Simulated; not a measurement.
# CuO6TeBa2, PBE: a self-consistent calculation at fixed positions

Program: an electronic-structure code (development build), plane waves with its own PAW datasets. The cell is strained, with displaced atoms. It was generated, and needn't be a real material.

## Input

Lengths are in Å, energies in eV and positions fractional. Keys for the starting density, mixing and convergence are left out.

```yaml
crystal:
  lattice:
    - [0.213121, 5.771587, -0.030837]
    - [5.563821, 0.213121, -0.180932]
    - [3.028332, 3.016191, -4.566344]
  atoms:
    - { symbol: Cu, position: [0.017299, 0.001746, 0.977872] }
    - { symbol: O, position: [0.264305, 0.276202, 0.993366] }
    - { symbol: O, position: [0.253934, 0.759098, 0.005481] }
    - { symbol: O, position: [0.756152, 0.741409, 0.996979] }
    - { symbol: O, position: [0.759081, 0.252483, 0.98494] }
    - { symbol: Te, position: [0.502119, 0.505874, 0.976968] }
    - { symbol: O, position: [0.292608, 0.272205, 0.428114] }
    - { symbol: O, position: [0.744988, 0.715127, 0.558172] }
    - { symbol: Ba, position: [0.727625, 0.242969, 0.532382] }
    - { symbol: Ba, position: [0.27607, 0.732613, 0.49298] }
kpoints:
  mp_grid: { grid: [4, 4, 4], shift: [0.5, 0.0, 0.5] }
magnetization:
  spin_polarized: false
scf:
  occupations: { method: fermi_dirac, width: 0.0161 }
  lower_state_search: "off"
hamiltonian:
  pseudopotentials: { kind: paw }
  xc: pbe
basis:
  ecutwfc: 420
```

## Result

- Free energy: -28910.4837 eV per cell, -2891.0484 eV per atom (its zero depends on the PAW datasets)
- Energy extrapolated to zero smearing: -28910.4811 eV per cell
- Valence electrons: 91
- k-points at the start of the run: 32
- Spin: not polarised

Electrons near each atom are the smooth valence density's integral over a sphere (radii in Å: Cu 1.40, O 0.95, Te 1.40, Ba 1.40). The spheres may overlap, only waves up to 11 Å⁻¹ are summed, and the values aren't ionic charges.

| Atom | Electrons |
|---|---|
| Cu 1 | 18.72 |
| O 2 | 5.74 |
| O 3 | 5.74 |
| O 4 | 5.60 |
| O 5 | 5.70 |
| Te 6 | 15.16 |
| O 7 | 5.64 |
| O 8 | 5.74 |
| Ba 9 | 7.38 |
| Ba 10 | 7.38 |

Long-wave Fourier components of the smooth valence density, as its integral over the cell times exp(-iG·r), in electrons:

| h k l | d, Å | Re | Im |
|---|---|---|---|
| 1 0 1 | 4.852 | 1.44 | -0.84 |
| 0 1 1 | 4.846 | 3.74 | 0.65 |
| 1 0 0 | 4.821 | 0.76 | -1.40 |
| 0 1 0 | 4.579 | 1.32 | 0.18 |
| 0 0 1 | 4.454 | 28.0 | 5.13 |
| 1 1 1 | 4.152 | 27.1 | 1.62 |
| 1 -1 0 | 3.853 | 26.9 | -2.07 |
| 1 1 2 | 3.120 | 22.6 | 4.18 |
| 1 -1 -1 | 2.972 | 21.2 | -2.91 |
| 1 1 0 | 2.960 | 21.5 | -0.69 |
| 2 0 1 | 2.880 | 20.2 | -1.04 |
| 1 -1 1 | 2.859 | 21.0 | 1.89 |
| 0 2 1 | 2.772 | 19.8 | 4.76 |
| 0 1 2 | 2.689 | 9.15 | 2.31 |

This state isn't known to be the ground state.
